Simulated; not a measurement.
# K4N4C4S4, r2SCAN: a self-consistent calculation at fixed positions

Program: an electronic-structure code (development build), plane waves with its own PAW datasets. The cell is a slab in vacuum. It was generated, and needn't be a real material.

## Input

Lengths are in Å, energies in eV and positions fractional. Keys for the starting density, mixing and convergence are left out.

```yaml
crystal:
  lattice:
    - [6.713737, 0.0, 0.0]
    - [0.072021, -7.604503, 0.0]
    - [0.0, 0.0, 22.64391201]
  atoms:
    - { symbol: K, position: [0.754835, 0.997519, 0.41613918] }
    - { symbol: K, position: [0.257986, 0.498147, 0.584938] }
    - { symbol: K, position: [0.259438, 0.00686, 0.58439483] }
    - { symbol: K, position: [0.756688, 0.498689, 0.4156009] }
    - { symbol: "N", position: [0.402912, 0.253546, 0.37743954] }
    - { symbol: "N", position: [0.910266, 0.248432, 0.62401767] }
    - { symbol: "N", position: [0.107933, 0.750582, 0.37537683] }
    - { symbol: "N", position: [0.613616, 0.753396, 0.62462317] }
    - { symbol: C, position: [0.274274, 0.248928, 0.41396405] }
    - { symbol: C, position: [0.792736, 0.251305, 0.5879453] }
    - { symbol: C, position: [0.217058, 0.747675, 0.4119716] }
    - { symbol: C, position: [0.73102, 0.751801, 0.58776017] }
    - { symbol: S, position: [0.100026, 0.247401, 0.46594604] }
    - { symbol: S, position: [0.603853, 0.250859, 0.53287535] }
    - { symbol: S, position: [0.413033, 0.750395, 0.46641162] }
    - { symbol: S, position: [0.914043, 0.749593, 0.53311608] }
kpoints:
  mp_grid: { grid: [3, 3, 1], shift: [0.5, 0.5, 0.0] }
magnetization:
  spin_polarized: false
scf:
  occupations: { method: fermi_dirac, width: 0.0164 }
  lower_state_search: "off"
hamiltonian:
  pseudopotentials: { kind: paw }
  xc: r2scan
efield:
  axis: 3
  dipole_correction: true
basis:
  ecutwfc: 500
```

## Result

- Free energy: -12344.6717 eV per cell, -771.5420 eV per atom (its zero depends on the PAW datasets)
- Energy extrapolated to zero smearing: -12344.6717 eV per cell
- Valence electrons: 96
- k-points at the start of the run: 5
- Spin: not polarised

Electrons near each atom are the smooth valence density's integral over a sphere (radii in Å: K 1.40, N 1.02, C 1.06, S 1.32). The spheres may overlap, only waves up to 11 Å⁻¹ are summed, and the values aren't ionic charges.

| Atom | Electrons |
|---|---|
| K 1 | 7.80 |
| K 2 | 7.80 |
| K 3 | 7.80 |
| K 4 | 7.80 |
| N 5 | 5.22 |
| N 6 | 5.38 |
| N 7 | 5.45 |
| N 8 | 5.34 |
| C 9 | 4.72 |
| C 10 | 4.80 |
| C 11 | 4.90 |
| C 12 | 4.80 |
| S 13 | 5.65 |
| S 14 | 5.45 |
| S 15 | 5.41 |
| S 16 | 5.50 |

Long-wave Fourier components of the smooth valence density, as the integral over the cell of the density times exp(-iG·r), in electrons:

| h k l | d, Å | Re | Im |
|---|---|---|---|
| 0 0 1 | 22.644 | -81.4 | 0.05 |
| 0 0 2 | 11.322 | 44.6 | 0.02 |
| 0 1 0 | 7.604 | 0.10 | -0.36 |
| 0 0 3 | 7.548 | -2.40 | -0.24 |
| 0 1 1 | 7.209 | 0.17 | 0.55 |
| 0 1 -1 | 7.209 | -0.38 | 0.22 |
| 1 0 0 | 6.713 | 0.68 | 0.00 |
| 1 0 1 | 6.436 | -2.94 | -0.01 |
| 1 0 -1 | 6.436 | 1.90 | -0.01 |
| 0 1 2 | 6.313 | -0.27 | -0.59 |
| 0 1 -2 | 6.313 | 0.51 | -0.17 |
| 1 0 2 | 5.775 | 2.03 | 0.10 |
| 1 0 -2 | 5.775 | -1.78 | 0.01 |
| 0 0 4 | 5.661 | -28.1 | 0.48 |

This state isn't known to be the ground state.
